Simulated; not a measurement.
# Pb3Th, r2SCAN: a self-consistent calculation at fixed positions

Program: an electronic-structure code (development build), plane waves with its own PAW datasets. The cell matches entry 1538939 of the Crystallography Open Database, at 1.036 times its volume per atom.

## Input

Lengths are in Å, energies in eV and positions fractional. Keys for the starting density, mixing and convergence are left out.

```yaml
crystal:
  lattice:
    - [4.916665, 0.0, 0.0]
    - [0.0, 4.916665, 0.0]
    - [0.0, 0.0, 4.916665]
  atoms:
    - { symbol: Pb, position: [0.0, 0.5, 0.5] }
    - { symbol: Pb, position: [0.5, 0.0, 0.5] }
    - { symbol: Pb, position: [0.5, 0.5, 0.0] }
    - { symbol: Th, position: [0.0, 0.0, 0.0] }
kpoints:
  mp_grid: { grid: [4, 4, 4], shift: [0.0, 0.0, 0.0] }
magnetization:
  spin_polarized: false
scf:
  occupations: { method: fermi_dirac }
  lower_state_search: "off"
hamiltonian:
  pseudopotentials: { kind: paw }
  xc: r2scan
basis:
  ecutwfc: 500
```

## Result

- Free energy: -49008.4179 eV per cell, -12252.1045 eV per atom (its zero depends on the PAW datasets)
- Energy extrapolated to zero smearing: -49008.3535 eV per cell
- Valence electrons: 54
- k-points at the start of the run: 10
- Spin: not polarised

Electrons near each atom are the smooth valence density's integral over a sphere (radii in Å: Pb 1.40, Th 1.40). The spheres may overlap, only waves up to 11 Å⁻¹ are summed, and the values aren't ionic charges.

| Atom | Electrons |
|---|---|
| Pb 1 | 12.09 |
| Pb 2 | 12.09 |
| Pb 3 | 12.09 |
| Th 4 | 8.45 |

Long-wave Fourier components of the smooth valence density, as its integral over the cell times exp(-iG·r), in electrons:

| h k l | d, Å | Re | Im |
|---|---|---|---|
| 0 0 1 | 4.917 | -3.31 | 0.00 |
| 0 1 0 | 4.917 | -3.31 | 0.00 |
| 1 0 0 | 4.917 | -3.31 | 0.00 |
| 0 1 1 | 3.477 | -3.83 | 0.00 |
| 0 1 -1 | 3.477 | -3.83 | 0.00 |
| 1 0 1 | 3.477 | -3.83 | 0.00 |
| 1 0 -1 | 3.477 | -3.83 | 0.00 |
| 1 1 0 | 3.477 | -3.83 | 0.00 |
| 1 -1 0 | 3.477 | -3.83 | 0.00 |
| 1 1 1 | 2.839 | 24.5 | 0.00 |
| 1 1 -1 | 2.839 | 24.5 | 0.00 |
| 1 -1 1 | 2.839 | 24.5 | 0.00 |
| 1 -1 -1 | 2.839 | 24.5 | 0.00 |
| 0 0 2 | 2.458 | 19.9 | 0.00 |

This state isn't known to be the ground state.
